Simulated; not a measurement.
# B4F8, PBE: a self-consistent calculation at fixed positions

Program: an electronic-structure code (development build), plane waves with its own PAW datasets. The cell is a slab in vacuum. It was generated, and needn't be a real material.

## Input

Lengths are in Å, energies in eV and positions fractional. Keys for the starting density, mixing and convergence are left out.

```yaml
crystal:
  lattice:
    - [6.699282, 0.0, 0.0]
    - [0.027405, -5.709621, 0.0]
    - [0.0, 0.0, 12.167294]
  atoms:
    - { symbol: B, position: [0.068115, 0.493214, 0.318007] }
    - { symbol: B, position: [0.535409, 0.813806, 0.113068] }
    - { symbol: B, position: [0.910449, 0.218179, 0.326916] }
    - { symbol: B, position: [0.446289, 0.065545, 0.101999] }
    - { symbol: F, position: [0.189954, 0.522939, 0.391451] }
    - { symbol: F, position: [0.699036, 0.756191, 0.046851] }
    - { symbol: F, position: [0.766567, 0.1335, 0.236546] }
    - { symbol: F, position: [0.297957, 0.115358, 0.188354] }
    - { symbol: F, position: [0.027871, 0.628981, 0.222327] }
    - { symbol: F, position: [0.52766, 0.644674, 0.206107] }
    - { symbol: F, position: [0.981901, 0.227454, 0.002501] }
    - { symbol: F, position: [0.465813, 0.217112, 0.02594] }
kpoints:
  mp_grid: { grid: [3, 3, 1], shift: [0.5, 0.5, 0.0] }
magnetization:
  spin_polarized: false
scf:
  occupations: { method: fermi_dirac }
  lower_state_search: "off"
hamiltonian:
  pseudopotentials: { kind: paw }
  xc: pbe
basis:
  ecutwfc: 420
```

## Result

- Free energy: -7087.1946 eV per cell, -590.5995 eV per atom (its zero depends on the PAW datasets)
- Energy extrapolated to zero smearing: -7087.0422 eV per cell
- Valence electrons: 68
- k-points at the start of the run: 5
- Spin: not polarised

Electrons near each atom are the smooth valence density's integral over a sphere (radii in Å: B 1.15, F 0.96). The spheres may overlap, only waves up to 11 Å⁻¹ are summed, and the values aren't ionic charges.

| Atom | Electrons |
|---|---|
| B 1 | 5.11 |
| B 2 | 4.14 |
| B 3 | 2.55 |
| B 4 | 4.92 |
| F 5 | 6.89 |
| F 6 | 6.75 |
| F 7 | 6.62 |
| F 8 | 6.73 |
| F 9 | 6.71 |
| F 10 | 6.71 |
| F 11 | 6.43 |
| F 12 | 6.84 |

Long-wave Fourier components of the smooth valence density, as its integral over the cell times exp(-iG·r), in electrons:

| h k l | d, Å | Re | Im |
|---|---|---|---|
| 0 0 1 | 12.167 | 23.5 | -42.6 |
| 1 0 0 | 6.699 | -1.11 | -0.21 |
| 0 0 2 | 6.084 | -5.06 | -11.9 |
| 1 0 1 | 5.869 | -11.2 | 8.43 |
| 1 0 -1 | 5.869 | -8.12 | 7.77 |
| 0 1 0 | 5.710 | -2.02 | -5.91 |
| 0 1 1 | 5.169 | 11.5 | -2.42 |
| 0 1 -1 | 5.169 | 9.44 | -8.31 |
| 1 0 2 | 4.504 | 2.15 | 14.8 |
| 1 0 -2 | 4.504 | -8.28 | -12.0 |
| 1 1 0 | 4.356 | -12.6 | 1.76 |
| 1 -1 0 | 4.335 | -2.89 | 10.1 |
| 0 1 2 | 4.163 | 5.73 | -16.8 |
| 0 1 -2 | 4.163 | -0.89 | 3.70 |

This state isn't known to be the ground state.
